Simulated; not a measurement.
# Cs4Lu4Cd4Te12P, r2SCAN: a self-consistent calculation at fixed positions

Program: an electronic-structure code (development build), plane waves with its own PAW datasets. The cell is a crystal's, with a point defect. It was generated, and needn't be a real material.

## Input

Lengths are in Å, energies in eV and positions fractional. Keys for the starting density, mixing and convergence are left out.

```yaml
crystal:
  lattice:
    - [8.679156, 0.038749, -0.003334]
    - [2.133078, -8.469919, 0.057142]
    - [0.004378, 0.080363, -11.610903]
  atoms:
    - { symbol: Cs, position: [0.375593, 0.494366, 0.245481] }
    - { symbol: Cs, position: [0.866392, 0.514126, 0.248255] }
    - { symbol: Cs, position: [0.122762, 0.493794, 0.747457] }
    - { symbol: Cs, position: [0.627076, 0.49462, 0.75069] }
    - { symbol: Lu, position: [0.005563, 0.999537, 0.496516] }
    - { symbol: Lu, position: [0.497052, 0.001683, 0.496507] }
    - { symbol: Lu, position: [0.996939, 0.004752, 0.99458] }
    - { symbol: Lu, position: [0.499735, 0.003219, 0.0031] }
    - { symbol: Cd, position: [0.232025, 0.081982, 0.251] }
    - { symbol: Cd, position: [0.738222, 0.078147, 0.250947] }
    - { symbol: Cd, position: [0.265163, 0.91978, 0.752565] }
    - { symbol: Cd, position: [0.770874, 0.920963, 0.743533] }
    - { symbol: Te, position: [0.193912, 0.245715, 0.456042] }
    - { symbol: Te, position: [0.692553, 0.248313, 0.458526] }
    - { symbol: Te, position: [0.309029, 0.751784, 0.960853] }
    - { symbol: Te, position: [0.812549, 0.75394, 0.957808] }
    - { symbol: Te, position: [0.303785, 0.756219, 0.546163] }
    - { symbol: Te, position: [0.821863, 0.755508, 0.543085] }
    - { symbol: Te, position: [0.195661, 0.240734, 0.044311] }
    - { symbol: Te, position: [0.683699, 0.247785, 0.046751] }
    - { symbol: Te, position: [0.035574, 0.873781, 0.248736] }
    - { symbol: Te, position: [0.529154, 0.874744, 0.249568] }
    - { symbol: Te, position: [0.471436, 0.128489, 0.752536] }
    - { symbol: Te, position: [0.971848, 0.129201, 0.753431] }
    - { symbol: P, position: [0.758792, 0.151734, 0.861095] }
kpoints:
  mp_grid: { grid: [2, 2, 2], shift: [0.0, 0.5, 0.5] }
magnetization:
  spin_polarized: false
scf:
  occupations: { method: fermi_dirac }
  lower_state_search: "off"
hamiltonian:
  pseudopotentials: { kind: paw }
  xc: r2scan
basis:
  ecutwfc: 500
```

## Result

- Free energy: -199512.1513 eV per cell, -7980.4861 eV per atom (its zero depends on the PAW datasets)
- Energy extrapolated to zero smearing: -199512.0823 eV per cell
- Valence electrons: 413
- k-points at the start of the run: 4
- Spin: not polarised

Electrons near each atom are the smooth valence density's integral over a sphere (radii in Å: Cs 1.40, Lu 1.40, Cd 1.40, Te 1.40, P 1.39). The spheres may overlap, only waves up to 11 Å⁻¹ are summed, and the values aren't ionic charges.

| Atom | Electrons |
|---|---|
| Cs 1 | 6.69 |
| Cs 2 | 6.69 |
| Cs 3 | 6.69 |
| Cs 4 | 6.70 |
| Lu 5 | 22.75 |
| Lu 6 | 22.71 |
| Lu 7 | 22.86 |
| Lu 8 | 22.76 |
| Cd 9 | 18.84 |
| Cd 10 | 18.81 |
| Cd 11 | 18.81 |
| Cd 12 | 18.94 |
| Te 13 | 14.23 |
| Te 14 | 14.21 |
| Te 15 | 14.20 |
| Te 16 | 14.21 |
| Te 17 | 14.23 |
| Te 18 | 14.23 |
| Te 19 | 14.24 |
| Te 20 | 14.35 |
| Te 21 | 14.26 |
| Te 22 | 14.26 |
| Te 23 | 14.25 |
| Te 24 | 14.50 |
| P 25 | 5.28 |

Long-wave Fourier components of the smooth valence density, as its integral over the cell times exp(-iG·r), in electrons:

| h k l | d, Å | Re | Im |
|---|---|---|---|
| 0 0 1 | 11.610 | 3.33 | 2.32 |
| 0 1 0 | 8.479 | 177 | -5.44 |
| 1 0 0 | 8.426 | 2.05 | 2.09 |
| 0 1 -1 | 6.893 | 22.8 | -3.74 |
| 1 1 0 | 6.855 | 4.86 | 3.53 |
| 1 0 1 | 6.832 | -5.34 | 5.73 |
| 1 0 -1 | 6.806 | 1.36 | 0.49 |
| 0 1 1 | 6.803 | -20.4 | -2.31 |
| 1 1 -1 | 5.923 | 4.34 | -3.33 |
| 1 1 1 | 5.883 | -0.10 | 5.17 |
| 0 0 2 | 5.805 | 30.3 | 4.09 |
| 1 -1 0 | 5.367 | -1.24 | -2.86 |
| 1 -1 1 | 4.893 | -2.91 | 0.68 |
| 1 -1 -1 | 4.851 | 0.64 | 5.00 |

This state isn't known to be the ground state.
